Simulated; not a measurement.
# CsF6Bi, a composed functional: a self-consistent calculation at fixed positions

Program: an electronic-structure code (development build), plane waves with its own PAW datasets. The cell is strained, with displaced atoms. It was generated, and needn't be a real material.

## Input

Lengths are in Å, energies in eV and positions fractional. Keys for the starting density, mixing and convergence are left out.

```yaml
crystal:
  lattice:
    - [4.061285, 2.285464, 2.755201]
    - [-4.029207, 2.311232, 2.687697]
    - [0.038355, -4.67324, 2.784974]
  atoms:
    - { symbol: Cs, position: [0.50355, 0.498581, 0.505119] }
    - { symbol: F, position: [0.723067, 0.798209, 0.088542] }
    - { symbol: F, position: [0.104456, 0.712538, 0.791366] }
    - { symbol: F, position: [0.777057, 0.083754, 0.704642] }
    - { symbol: F, position: [0.265858, 0.213511, 0.878324] }
    - { symbol: F, position: [0.923848, 0.296852, 0.20532] }
    - { symbol: F, position: [0.228455, 0.882002, 0.295468] }
    - { symbol: Bi, position: [0.990327, 0.977313, 0.998415] }
kpoints:
  mp_grid: { grid: [2, 2, 2], shift: [0, 0, 0] }
magnetization:
  spin_polarized: false
scf:
  occupations: { method: methfessel_paxton, width: 0.1459 }
hamiltonian:
  pseudopotentials: { kind: paw }
  xc:
    exchange: pbe
    correlation: pbe
    exx: { coeff: 0.293, omega: 0.279 }
basis:
  ecutwfc: 420
```

## Result

The hybrid ran on the mesh above. Its free energy and density were then corrected to a 4×4×4 mesh, by adding the change that a PBE run showed between the two meshes.

- Free energy: -22925.7430 eV per cell, -2865.7179 eV per atom (its zero depends on the PAW datasets)
- Valence electrons: 66
- k-points at the start of the run: 8
- Spin: not polarised

Electrons near each atom are the smooth valence density's integral over a sphere (radii in Å: Cs 1.40, F 0.96, Bi 1.40). The spheres may overlap, only waves up to 11 Å⁻¹ are summed, and the values aren't ionic charges.

| Atom | Electrons |
|---|---|
| Cs 1 | 6.69 |
| F 2 | 6.87 |
| F 3 | 6.78 |
| F 4 | 6.72 |
| F 5 | 6.71 |
| F 6 | 6.72 |
| F 7 | 6.70 |
| Bi 8 | 13.59 |

Long-wave Fourier components of the smooth valence density, as the integral over the cell of the density times exp(-iG·r), in electrons:

| h k l | d, Å | Re | Im |
|---|---|---|---|
| 0 0 1 | 5.367 | 15.4 | 1.45 |
| 1 0 0 | 5.335 | 16.6 | -0.33 |
| 0 1 0 | 5.276 | 15.8 | 2.55 |
| 1 -1 0 | 4.045 | 10.9 | 1.14 |
| 0 1 -1 | 4.040 | 10.5 | 0.56 |
| 1 0 -1 | 4.019 | 13.3 | 1.27 |
| 1 0 1 | 3.586 | 15.9 | 0.69 |
| 0 1 1 | 3.535 | 14.4 | 2.54 |
| 1 1 0 | 3.514 | 12.8 | 2.05 |
| 1 -1 1 | 3.255 | 12.6 | 2.37 |
| 1 -1 -1 | 3.206 | 11.7 | -1.67 |
| 1 1 -1 | 3.188 | 11.5 | 1.63 |
| 1 1 1 | 2.742 | -20.7 | 0.98 |
| 0 0 2 | 2.683 | -5.81 | 0.34 |

This state isn't known to be the ground state.
